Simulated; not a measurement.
# Pd2LaAl3, a composed functional: a self-consistent calculation at fixed positions

Program: an electronic-structure code (development build), plane waves with its own PAW datasets. The cell is strained, with displaced atoms. It was generated, and needn't be a real material.

## Input

Lengths are in Å, energies in eV and positions fractional. Keys for the starting density, mixing and convergence are left out.

```yaml
crystal:
  lattice:
    - [5.443049, 0.007458, -0.013544]
    - [-2.715065, 4.723032, 0.01434]
    - [-0.010393, 0.006706, 4.189053]
  atoms:
    - { symbol: Pd, position: [0.330232, 0.693086, 0.021838], spin: 1.0 }
    - { symbol: Pd, position: [0.66341, 0.327089, 0.938028], spin: 1.0 }
    - { symbol: La, position: [0.023389, 0.066615, 0.001088], spin: 0.0 }
    - { symbol: Al, position: [0.493641, 0.984796, 0.472877], spin: 0.0 }
    - { symbol: Al, position: [0.44965, 0.479463, 0.504585], spin: 0.0 }
    - { symbol: Al, position: [0.937035, 0.449716, 0.465046], spin: 0.0 }
kpoints:
  mp_grid: { grid: [2, 2, 3], shift: [0, 0, 0] }
magnetization:
  spin_polarized: true
scf:
  occupations: { method: fermi_dirac, width: 0.1032 }
hamiltonian:
  pseudopotentials: { kind: paw }
  xc: { exchange: pbesol, correlation: pbesol, exx: { coeff: 0.177 } }
basis:
  ecutwfc: 420
```

## Result

The hybrid ran on the mesh above. Its free energy and density were then corrected to a 4×4×4 mesh, by adding the change that a PBEsol run showed between the two meshes.

- Free energy: -21610.9667 eV per cell, -3601.8278 eV per atom (its zero depends on the PAW datasets)
- Valence electrons: 56
- k-points at the start of the run: 8
- Spin: collinear, with every site's spin moment under 0.01 μB

Electrons near each atom are the smooth valence density's integral over a sphere (radii in Å: Pd 1.40, La 1.40, Al 1.40). The spheres may overlap, only waves up to 11 Å⁻¹ are summed, and the values aren't ionic charges.

| Atom | Electrons |
|---|---|
| Pd 1 | 17.56 |
| Pd 2 | 17.62 |
| La 3 | 8.27 |
| Al 4 | 2.46 |
| Al 5 | 2.33 |
| Al 6 | 2.44 |

Long-wave Fourier components of the smooth valence density, as the integral over the cell of the density times exp(-iG·r), in electrons:

| h k l | d, Å | Re | Im |
|---|---|---|---|
| 0 1 0 | 4.727 | -7.30 | -2.69 |
| 1 0 0 | 4.723 | -9.67 | -1.27 |
| 1 -1 0 | 4.711 | -12.3 | 0.73 |
| 0 0 1 | 4.189 | 29.8 | 2.95 |
| 0 1 1 | 3.140 | 0.69 | -1.73 |
| 1 -1 -1 | 3.140 | -14.1 | 1.58 |
| 1 0 -1 | 3.138 | -1.33 | 0.07 |
| 0 1 -1 | 3.130 | -10.6 | 1.46 |
| 1 0 1 | 3.130 | -12.1 | -3.19 |
| 1 -1 1 | 3.121 | -3.61 | -0.52 |
| 1 1 0 | 2.730 | 23.9 | -2.85 |
| 1 -2 0 | 2.724 | 23.0 | 5.08 |
| 2 -1 0 | 2.721 | 24.2 | 2.26 |
| 0 2 0 | 2.363 | -10.6 | -0.15 |

This state isn't known to be the ground state.
